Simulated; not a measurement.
# CrCuGa3, r2SCAN: a self-consistent calculation at fixed positions

Program: an electronic-structure code (development build), plane waves with its own PAW datasets. The cell is a known structure type with other elements put in, then strained and with its atoms displaced. It was generated, and needn't be a real material.

## Input

Lengths are in Å, energies in eV and positions fractional. Keys for the starting density, mixing and convergence are left out.

```yaml
crystal:
  lattice:
    - [0.013666, 3.958366, -0.048914]
    - [3.788563, 0.013666, -0.020315]
    - [1.926067, 2.046096, -4.91314]
  atoms:
    - { symbol: Cr, position: [0.136006, 0.137579, 0.720503] }
    - { symbol: Cu, position: [0.528306, 0.518514, 0.953422] }
    - { symbol: Ga, position: [0.883168, 0.394915, 0.221341] }
    - { symbol: Ga, position: [0.406732, 0.891085, 0.218882] }
    - { symbol: Ga, position: [0.768839, 0.750608, 0.488224] }
kpoints:
  mp_grid: { grid: [5, 5, 4], shift: [0.5, 0.0, 0.5] }
magnetization:
  spin_polarized: false
scf:
  occupations: { method: fermi_dirac }
  lower_state_search: "off"
hamiltonian:
  pseudopotentials: { kind: paw }
  xc: r2scan
basis:
  ecutwfc: 500
```

## Result

- Free energy: -21380.8111 eV per cell, -4276.1622 eV per atom (its zero depends on the PAW datasets)
- Energy extrapolated to zero smearing: -21380.7117 eV per cell
- Valence electrons: 72
- k-points at the start of the run: 50
- Spin: not polarised

Electrons near each atom are the smooth valence density's integral over a sphere (radii in Å: Cr 1.40, Cu 1.40, Ga 1.40). The spheres may overlap, only waves up to 11 Å⁻¹ are summed, and the values aren't ionic charges.

| Atom | Electrons |
|---|---|
| Cr 1 | 12.91 |
| Cu 2 | 19.04 |
| Ga 3 | 12.50 |
| Ga 4 | 12.48 |
| Ga 5 | 12.65 |

Long-wave Fourier components of the smooth valence density, as its integral over the cell times exp(-iG·r), in electrons:

| h k l | d, Å | Re | Im |
|---|---|---|---|
| 0 0 1 | 4.877 | 7.21 | -6.08 |
| 1 0 1 | 3.699 | -8.75 | -2.62 |
| 1 0 0 | 3.636 | -8.34 | 6.03 |
| 0 1 1 | 3.544 | -7.93 | -4.30 |
| 0 1 0 | 3.519 | -8.90 | 4.05 |
| 1 1 1 | 2.746 | 14.1 | 0.78 |
| 1 -1 0 | 2.727 | 14.0 | -1.54 |
| 1 0 2 | 2.543 | -19.1 | 6.31 |
| 1 0 -1 | 2.482 | -21.5 | -6.70 |
| 0 1 2 | 2.480 | -19.7 | 5.69 |
| 0 1 -1 | 2.455 | -19.7 | -6.86 |
| 0 0 2 | 2.439 | -3.55 | -0.35 |
| 1 1 2 | 2.418 | 0.55 | 27.0 |
| 1 -1 1 | 2.390 | 0.37 | 26.4 |

This state isn't known to be the ground state.
